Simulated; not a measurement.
# Cr3V, r2SCAN: a self-consistent calculation at fixed positions

Program: an electronic-structure code (development build), plane waves with its own PAW datasets. The cell is a known structure type with other elements put in, at an estimated volume. It was generated, and needn't be a real material.

## Input

Lengths are in Å, energies in eV and positions fractional. Keys for the starting density, mixing and convergence are left out.

```yaml
crystal:
  lattice:
    - [0.0, 3.65437849, 0.0]
    - [3.65437849, 0.0, 0.0]
    - [1.82718974, 1.82718974, -3.72664084]
  atoms:
    - { symbol: Cr, position: [0.75, 0.25, 0.5] }
    - { symbol: Cr, position: [0.25, 0.75, 0.5] }
    - { symbol: Cr, position: [0.5, 0.5, 0.0] }
    - { symbol: V, position: [0.0, 0.0, 0.0] }
kpoints:
  mp_grid: { grid: [6, 6, 5], shift: [0.5, 0.5, 0.0] }
magnetization:
  spin_polarized: false
scf:
  occupations: { method: fermi_dirac }
  lower_state_search: "off"
hamiltonian:
  pseudopotentials: { kind: paw }
  xc: r2scan
basis:
  ecutwfc: 500
```

## Result

- Free energy: -13062.8103 eV per cell, -3265.7026 eV per atom (its zero depends on the PAW datasets)
- Energy extrapolated to zero smearing: -13062.6901 eV per cell
- Valence electrons: 55
- k-points at the start of the run: 54
- Spin: not polarised

Electrons near each atom are the smooth valence density's integral over a sphere (radii in Å: Cr 1.40, V 1.40). The spheres may overlap, only waves up to 11 Å⁻¹ are summed, and the values aren't ionic charges.

| Atom | Electrons |
|---|---|
| Cr 1 | 13.79 |
| Cr 2 | 13.79 |
| Cr 3 | 13.80 |
| V 4 | 12.59 |

Long-wave Fourier components of the smooth valence density, as its integral over the cell times exp(-iG·r), in electrons:

| h k l | d, Å | Re | Im |
|---|---|---|---|
| 0 0 1 | 3.727 | -1.07 | 0.00 |
| 0 1 0 | 3.281 | -1.07 | 0.00 |
| 0 1 1 | 3.281 | -1.07 | 0.00 |
| 1 0 0 | 3.281 | -1.07 | 0.00 |
| 1 0 1 | 3.281 | -1.07 | 0.00 |
| 1 -1 0 | 2.584 | -1.01 | 0.00 |
| 1 1 1 | 2.584 | -1.02 | 0.00 |
| 1 1 0 | 2.123 | 26.9 | 0.00 |
| 1 1 2 | 2.123 | 26.9 | 0.00 |
| 1 -1 1 | 2.123 | 26.9 | 0.00 |
| 1 -1 -1 | 2.123 | 26.9 | 0.00 |
| 0 1 2 | 2.055 | -0.91 | 0.00 |
| 0 1 -1 | 2.055 | -0.91 | 0.00 |
| 1 0 2 | 2.055 | -0.91 | 0.00 |

This state isn't known to be the ground state.
